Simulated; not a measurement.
# Al2HgSe4, r2SCAN: a self-consistent calculation at fixed positions

Program: an electronic-structure code (development build), plane waves with its own PAW datasets. The cell is strained, with displaced atoms. It was generated, and needn't be a real material.

## Input

Lengths are in Å, energies in eV and positions fractional. Keys for the starting density, mixing and convergence are left out.

```yaml
crystal:
  lattice:
    - [-0.013141, 5.536126, -0.018093]
    - [5.619545, -0.013141, 0.03758]
    - [2.767848, 2.778514, -5.319722]
  atoms:
    - { symbol: Al, position: [0.764115, 0.230348, 0.499131] }
    - { symbol: Hg, position: [0.010042, 0.983381, 0.992856] }
    - { symbol: Se, position: [0.421092, 0.385135, 0.717866] }
    - { symbol: Se, position: [0.601418, 0.148605, 0.335294] }
    - { symbol: Se, position: [0.903579, 0.89263, 0.6959] }
    - { symbol: Se, position: [0.136422, 0.61978, 0.270513] }
    - { symbol: Al, position: [0.511474, 0.5037, 0.962996] }
kpoints:
  mp_grid: { grid: [4, 4, 4], shift: [0.5, 0.5, 0.0] }
magnetization:
  spin_polarized: false
scf:
  occupations: { method: fermi_dirac }
  lower_state_search: "off"
hamiltonian:
  pseudopotentials: { kind: paw }
  xc: r2scan
basis:
  ecutwfc: 500
```

## Result

- Free energy: -36822.8409 eV per cell, -5260.4058 eV per atom (its zero depends on the PAW datasets)
- Energy extrapolated to zero smearing: -36822.8409 eV per cell
- Valence electrons: 90
- k-points at the start of the run: 32
- Spin: not polarised

Electrons near each atom are the smooth valence density's integral over a sphere (radii in Å: Al 1.40, Hg 1.40, Se 1.40). The spheres may overlap, only waves up to 11 Å⁻¹ are summed, and the values aren't ionic charges.

| Atom | Electrons |
|---|---|
| Al 1 | 3.60 |
| Hg 2 | 18.71 |
| Se 3 | 15.35 |
| Se 4 | 15.43 |
| Se 5 | 15.31 |
| Se 6 | 15.20 |
| Al 7 | 2.13 |

Long-wave Fourier components of the smooth valence density, as its integral over the cell times exp(-iG·r), in electrons:

| h k l | d, Å | Re | Im |
|---|---|---|---|
| 0 0 1 | 5.329 | 0.32 | 2.02 |
| 0 1 0 | 4.998 | 13.7 | -1.92 |
| 0 1 1 | 4.944 | 10.9 | 9.99 |
| 1 0 1 | 4.926 | 13.9 | -6.83 |
| 1 0 0 | 4.900 | 12.2 | -0.30 |
| 1 -1 0 | 3.953 | 14.8 | -8.34 |
| 1 1 1 | 3.934 | 12.9 | -5.92 |
| 1 -1 1 | 3.196 | 16.8 | 42.9 |
| 1 1 0 | 3.172 | 21.8 | 44.7 |
| 1 1 2 | 3.158 | 5.50 | -36.0 |
| 1 -1 -1 | 3.154 | 13.3 | -42.6 |
| 0 1 -1 | 3.021 | 8.06 | 1.70 |
| 1 0 2 | 2.999 | 9.54 | -2.52 |
| 0 1 2 | 2.985 | 24.8 | 1.75 |

This state isn't known to be the ground state.
